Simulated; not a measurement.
# Sn4S4, BLYP: a self-consistent calculation at fixed positions

Program: an electronic-structure code (development build), plane waves with its own PAW datasets. The cell is a known structure type with other elements put in, then strained and with its atoms displaced. It was generated, and needn't be a real material.

## Input

Lengths are in Å, energies in eV and positions fractional. Keys for the starting density, mixing and convergence are left out.

```yaml
crystal:
  lattice:
    - [4.352528, -0.026142, 0.040235]
    - [-0.067816, 11.524833, -0.372951]
    - [0.0378, -0.135062, 4.27326]
  atoms:
    - { symbol: Sn, position: [0.104333, 0.121156, 0.257659] }
    - { symbol: Sn, position: [0.856346, 0.864286, 0.737568] }
    - { symbol: Sn, position: [0.567947, 0.378904, 0.703323] }
    - { symbol: Sn, position: [0.392713, 0.596975, 0.255275] }
    - { symbol: S, position: [0.477817, 0.853262, 0.293863] }
    - { symbol: S, position: [0.528179, 0.156405, 0.716238] }
    - { symbol: S, position: [0.930156, 0.674566, 0.726578] }
    - { symbol: S, position: [0.048064, 0.357247, 0.272864] }
kpoints:
  mp_grid: { grid: [4, 2, 4], shift: [0.5, 0.0, 0.0] }
magnetization:
  spin_polarized: false
scf:
  occupations: { method: fermi_dirac }
  lower_state_search: "off"
hamiltonian:
  pseudopotentials: { kind: paw }
  xc: blyp
basis:
  ecutwfc: 420
```

## Result

- Free energy: -27791.0592 eV per cell, -3473.8824 eV per atom (its zero depends on the PAW datasets)
- Energy extrapolated to zero smearing: -27791.0492 eV per cell
- Valence electrons: 80
- k-points at the start of the run: 16
- Spin: not polarised

Electrons near each atom are the smooth valence density's integral over a sphere (radii in Å: Sn 1.40, S 1.32). The spheres may overlap, only waves up to 11 Å⁻¹ are summed, and the values aren't ionic charges.

| Atom | Electrons |
|---|---|
| Sn 1 | 11.99 |
| Sn 2 | 12.35 |
| Sn 3 | 12.07 |
| Sn 4 | 11.94 |
| S 5 | 5.25 |
| S 6 | 5.26 |
| S 7 | 5.42 |
| S 8 | 5.25 |

Long-wave Fourier components of the smooth valence density, as its integral over the cell times exp(-iG·r), in electrons:

| h k l | d, Å | Re | Im |
|---|---|---|---|
| 0 1 0 | 11.507 | -1.65 | -0.27 |
| 0 2 0 | 5.753 | -3.42 | 1.72 |
| 1 0 0 | 4.352 | -3.27 | 0.39 |
| 0 0 1 | 4.266 | -7.69 | -0.28 |
| 0 1 -1 | 4.086 | 3.40 | 0.21 |
| 1 -1 0 | 4.085 | 19.6 | 1.53 |
| 1 1 0 | 4.056 | 9.41 | 4.27 |
| 0 1 1 | 3.920 | -1.29 | 2.34 |
| 0 3 0 | 3.836 | -5.69 | -1.44 |
| 0 2 -1 | 3.536 | 24.2 | 3.00 |
| 1 -2 0 | 3.489 | 15.0 | -0.96 |
| 1 2 0 | 3.453 | -21.9 | -6.29 |
| 0 2 1 | 3.327 | -22.1 | -8.40 |
| 1 0 1 | 3.074 | -20.5 | -3.43 |

This state isn't known to be the ground state.
